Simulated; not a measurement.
# Au2TbIn, HSE06: a self-consistent calculation at fixed positions

Program: an electronic-structure code (development build), plane waves with its own PAW datasets. The cell is a known structure type with other elements put in, then strained and with its atoms displaced. It was generated, and needn't be a real material.

## Input

Lengths are in Å, energies in eV and positions fractional. Keys for the starting density, mixing and convergence are left out.

```yaml
crystal:
  lattice:
    - [0.000999, 3.30597, 3.306926]
    - [3.305556, 0.000718, 3.307206]
    - [3.30579, 3.306485, 0.000484]
  atoms:
    - { symbol: Au, position: [0.23458, 0.260721, 0.256599] }
    - { symbol: Au, position: [0.730359, 0.77661, 0.759708] }
    - { symbol: Tb, position: [0.007561, 0.985947, 0.988061], spin: 6.0 }
    - { symbol: In, position: [0.520662, 0.526172, 0.464455] }
kpoints:
  mp_grid: { grid: [3, 3, 3], shift: [0, 0, 0] }
magnetization:
  spin_polarized: true
scf:
  occupations: { method: fermi_dirac }
hamiltonian:
  pseudopotentials: { kind: paw }
  xc: hse06
basis:
  ecutwfc: 420
```

## Result

The hybrid ran on the mesh above. Its free energy and density were then corrected to a 5×5×5 mesh, by adding the change that a PBE run showed between the two meshes.

- Free energy: -41853.5728 eV per cell, -10463.3932 eV per atom (its zero depends on the PAW datasets)
- Valence electrons: 70
- k-points at the start of the run: 14
- Spin: collinear
- Total spin moment of the cell: about 6.3 μB

Electrons near each atom are the smooth valence density's integral over a sphere (radii in Å: Au 1.40, Tb 1.40, In 1.40). The spheres may overlap, only waves up to 11 Å⁻¹ are summed, and the values aren't ionic charges. The spin moments are the program's own, from other spheres that don't overlap.

| Atom | Electrons | Spin moment, μB |
|---|---|---|
| Au 1 | 18.12 | 0.03 |
| Au 2 | 18.13 | 0.03 |
| Tb 3 | 16.98 | 6.09 |
| In 4 | 11.69 | 0.01 |

Long-wave Fourier components of the smooth valence density, as the integral over the cell of the density times exp(-iG·r), in electrons:

| h k l | d, Å | Re | Im |
|---|---|---|---|
| 1 1 1 | 3.818 | 3.10 | 2.29 |
| 0 0 1 | 3.817 | 4.93 | -1.01 |
| 0 1 0 | 3.817 | 5.92 | 2.52 |
| 1 0 0 | 3.817 | 4.16 | 0.48 |
| 1 1 0 | 3.307 | -5.24 | -1.70 |
| 1 0 1 | 3.306 | -4.89 | -0.40 |
| 0 1 1 | 3.305 | -4.66 | 6.79 |
| 2 1 1 | 2.338 | 32.6 | 0.38 |
| 1 2 1 | 2.338 | 32.0 | -2.64 |
| 0 1 -1 | 2.338 | 32.3 | -3.26 |
| 1 1 2 | 2.338 | 32.4 | 0.64 |
| 1 0 -1 | 2.337 | 32.1 | -0.23 |
| 1 -1 0 | 2.337 | 32.1 | 3.01 |
| 2 2 1 | 1.994 | 4.18 | 2.78 |

This state isn't known to be the ground state. The atoms' spin moments are those before the correction to the finer mesh. A hybrid can settle in a wrong state on a partly filled d or f shell, so these values are doubtful.
